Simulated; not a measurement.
# NaCd4As3, r2SCAN: a self-consistent calculation at fixed positions

Program: an electronic-structure code (development build), plane waves with its own PAW datasets. The cell is strained, with displaced atoms. It was generated, and needn't be a real material.

## Input

Lengths are in Å, energies in eV and positions fractional. Keys for the starting density, mixing and convergence are left out.

```yaml
crystal:
  lattice:
    - [2.258899, 3.856933, -0.041161]
    - [-2.246769, 3.849929, -0.0329]
    - [-0.024863, -2.67672, 11.305298]
  atoms:
    - { symbol: Na, position: [0.55858, 0.429498, 0.48706] }
    - { symbol: Cd, position: [0.108021, 0.110585, 0.303514] }
    - { symbol: Cd, position: [0.860534, 0.884817, 0.729328] }
    - { symbol: Cd, position: [0.352805, 0.240774, 0.89485] }
    - { symbol: Cd, position: [0.691187, 0.728425, 0.080222] }
    - { symbol: As, position: [0.308107, 0.230141, 0.684807] }
    - { symbol: As, position: [0.710593, 0.763777, 0.362771] }
    - { symbol: As, position: [0.030902, 0.989666, 0.000679] }
kpoints:
  mp_grid: { grid: [5, 5, 2], shift: [0.0, 0.0, 0.5] }
magnetization:
  spin_polarized: false
scf:
  occupations: { method: cold, width: 0.0244 }
  lower_state_search: "off"
hamiltonian:
  pseudopotentials: { kind: paw }
  xc: r2scan
basis:
  ecutwfc: 500
```

## Result

- Free energy: -49154.9389 eV per cell, -6144.3674 eV per atom (its zero depends on the PAW datasets)
- Energy extrapolated to zero smearing: -49154.9389 eV per cell
- Valence electrons: 134
- k-points at the start of the run: 25
- Spin: not polarised

Electrons near each atom are the smooth valence density's integral over a sphere (radii in Å: Na 1.40, Cd 1.40, As 1.40). The spheres may overlap, only waves up to 11 Å⁻¹ are summed, and the values aren't ionic charges.

| Atom | Electrons |
|---|---|
| Na 1 | 8.30 |
| Cd 2 | 18.80 |
| Cd 3 | 18.97 |
| Cd 4 | 18.84 |
| Cd 5 | 18.67 |
| As 6 | 14.49 |
| As 7 | 14.19 |
| As 8 | 14.15 |

Long-wave Fourier components of the smooth valence density, as its integral over the cell times exp(-iG·r), in electrons:

| h k l | d, Å | Re | Im |
|---|---|---|---|
| 0 0 1 | 11.279 | 13.9 | 4.95 |
| 0 0 2 | 5.639 | -7.05 | 13.2 |
| 1 0 0 | 3.864 | 4.65 | 5.01 |
| 0 1 0 | 3.856 | 29.8 | -2.09 |
| 1 1 -1 | 3.836 | 35.7 | 8.19 |
| 1 0 -1 | 3.806 | -8.15 | 2.32 |
| 0 1 -1 | 3.791 | -6.22 | 1.15 |
| 0 0 3 | 3.760 | 38.7 | -19.1 |
| 1 1 0 | 3.741 | -27.3 | 1.29 |
| 1 1 -2 | 3.532 | 12.9 | -6.22 |
| 0 1 1 | 3.521 | 25.9 | 6.73 |
| 1 0 1 | 3.521 | 16.0 | -8.68 |
| 1 0 -2 | 3.394 | -28.0 | 6.79 |
| 0 1 -2 | 3.378 | -32.5 | 0.17 |

This state isn't known to be the ground state.
